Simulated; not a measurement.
# GdN, PBE: a self-consistent calculation at fixed positions

Program: an electronic-structure code (development build), plane waves with its own PAW datasets. The cell is strained, with displaced atoms. It was generated, and needn't be a real material.

## Input

Lengths are in Å, energies in eV and positions fractional. Keys for the starting density, mixing and convergence are left out.

```yaml
crystal:
  lattice:
    - [0.061543, 2.376986, 2.36085]
    - [2.537075, -0.039829, 2.462221]
    - [2.564264, 2.505547, -0.067018]
  atoms:
    - { symbol: Gd, position: [0.003524, 0.936887, 0.052347] }
    - { symbol: "N", position: [0.412117, 0.5475, 0.46941] }
kpoints:
  mp_grid: { grid: [7, 6, 6], shift: [0.5, 0.0, 0.0] }
magnetization:
  spin_polarized: true
scf:
  occupations: { method: cold, width: 0.1302 }
hamiltonian:
  pseudopotentials: { kind: paw }
  xc: pbe
basis:
  ecutwfc: 420
```

## Result

- Free energy: -9718.8410 eV per cell, -4859.4205 eV per atom (its zero depends on the PAW datasets)
- Energy extrapolated to zero smearing: -9718.8410 eV per cell
- Valence electrons: 23
- k-points at the start of the run: 128
- Spin: collinear
- Total spin moment of the cell: about 7.0 μB

Electrons near each atom are the smooth valence density's integral over a sphere (radii in Å: Gd 1.40, N 1.02). The spheres may overlap, only waves up to 11 Å⁻¹ are summed, and the values aren't ionic charges. The spin moments are the program's own, from other spheres that don't overlap.

| Atom | Electrons | Spin moment, μB |
|---|---|---|
| Gd 1 | 16.08 | 6.63 |
| N 2 | 4.91 | -0.07 |

Long-wave Fourier components of the smooth valence density, as its integral over the cell times exp(-iG·r), in electrons:

| h k l | d, Å | Re | Im |
|---|---|---|---|
| 0 0 1 | 2.943 | 6.33 | -3.99 |
| 0 1 0 | 2.902 | 6.10 | 4.95 |
| 1 1 1 | 2.835 | 6.92 | -0.99 |
| 1 0 0 | 2.744 | 6.90 | -1.91 |
| 0 1 1 | 2.518 | 11.8 | 0.28 |
| 1 0 1 | 2.456 | 10.1 | -0.92 |
| 1 1 0 | 2.441 | 10.7 | 3.83 |
| 0 1 -1 | 1.794 | 5.43 | 2.76 |
| 1 1 2 | 1.791 | 6.40 | -0.50 |
| 1 2 1 | 1.766 | 6.27 | 2.46 |
| 1 0 -1 | 1.739 | 6.23 | 2.05 |
| 1 -1 0 | 1.727 | 5.49 | -0.88 |
| 2 1 1 | 1.674 | 5.35 | 1.27 |
| 0 1 2 | 1.530 | 2.61 | -1.05 |

This state isn't known to be the ground state.
